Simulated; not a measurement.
# Tl2CdGeIr4, PBE: a self-consistent calculation at fixed positions

Program: an electronic-structure code (development build), plane waves with its own PAW datasets. The cell is disordered. It was generated, and needn't be a real material.

## Input

Lengths are in Å, energies in eV and positions fractional. Keys for the starting density, mixing and convergence are left out.

```yaml
crystal:
  lattice:
    - [6.314753, -1.148189, -1.064544]
    - [-0.084294, 5.492679, -0.29913]
    - [0.561394, 1.22857, 4.98793]
  atoms:
    - { symbol: Tl, position: [0.681653, 0.112414, 0.962044] }
    - { symbol: Tl, position: [0.229195, 0.02087, 0.847536] }
    - { symbol: Cd, position: [0.150963, 0.533444, 0.674891] }
    - { symbol: Ge, position: [0.758484, 0.359004, 0.45623] }
    - { symbol: Ir, position: [0.363251, 0.421695, 0.254599] }
    - { symbol: Ir, position: [0.026473, 0.991459, 0.329537] }
    - { symbol: Ir, position: [0.500495, 0.89548, 0.461728] }
    - { symbol: Ir, position: [0.83962, 0.649978, 0.975744] }
kpoints:
  mp_grid: { grid: [3, 4, 4], shift: [0.0, 0.0, 0.0] }
magnetization:
  spin_polarized: false
scf:
  occupations: { method: fermi_dirac }
  lower_state_search: "off"
hamiltonian:
  pseudopotentials: { kind: paw }
  xc: pbe
basis:
  ecutwfc: 420
```

## Result

- Free energy: -83171.4933 eV per cell, -10396.4367 eV per atom (its zero depends on the PAW datasets)
- Energy extrapolated to zero smearing: -83171.3428 eV per cell
- Valence electrons: 128
- k-points at the start of the run: 26
- Spin: not polarised

Electrons near each atom are the smooth valence density's integral over a sphere (radii in Å: Tl 1.40, Cd 1.40, Ge 1.40, Ir 1.40). The spheres may overlap, only waves up to 11 Å⁻¹ are summed, and the values aren't ionic charges.

| Atom | Electrons |
|---|---|
| Tl 1 | 11.36 |
| Tl 2 | 11.31 |
| Cd 3 | 18.76 |
| Ge 4 | 12.72 |
| Ir 5 | 15.51 |
| Ir 6 | 15.60 |
| Ir 7 | 15.55 |
| Ir 8 | 15.59 |

Long-wave Fourier components of the smooth valence density, as its integral over the cell times exp(-iG·r), in electrons:

| h k l | d, Å | Re | Im |
|---|---|---|---|
| 1 0 0 | 6.384 | 6.04 | -4.08 |
| 0 1 0 | 5.331 | -1.96 | 0.40 |
| 0 0 1 | 5.070 | -10.5 | -4.76 |
| 1 -1 0 | 4.480 | -7.90 | -3.23 |
| 1 0 -1 | 4.098 | -1.40 | 0.34 |
| 0 1 1 | 4.031 | -5.12 | -3.50 |
| 1 0 1 | 3.853 | 12.0 | 18.5 |
| 1 1 0 | 3.790 | -2.82 | 8.75 |
| 1 -1 -1 | 3.720 | 14.5 | 9.35 |
| 0 1 -1 | 3.397 | 10.2 | 9.16 |
| 2 0 0 | 3.192 | -11.8 | -3.26 |
| 1 1 1 | 3.164 | -11.0 | -8.50 |
| 1 -1 1 | 3.083 | 13.2 | -36.7 |
| 2 -1 0 | 2.968 | 23.5 | -24.9 |

This state isn't known to be the ground state.
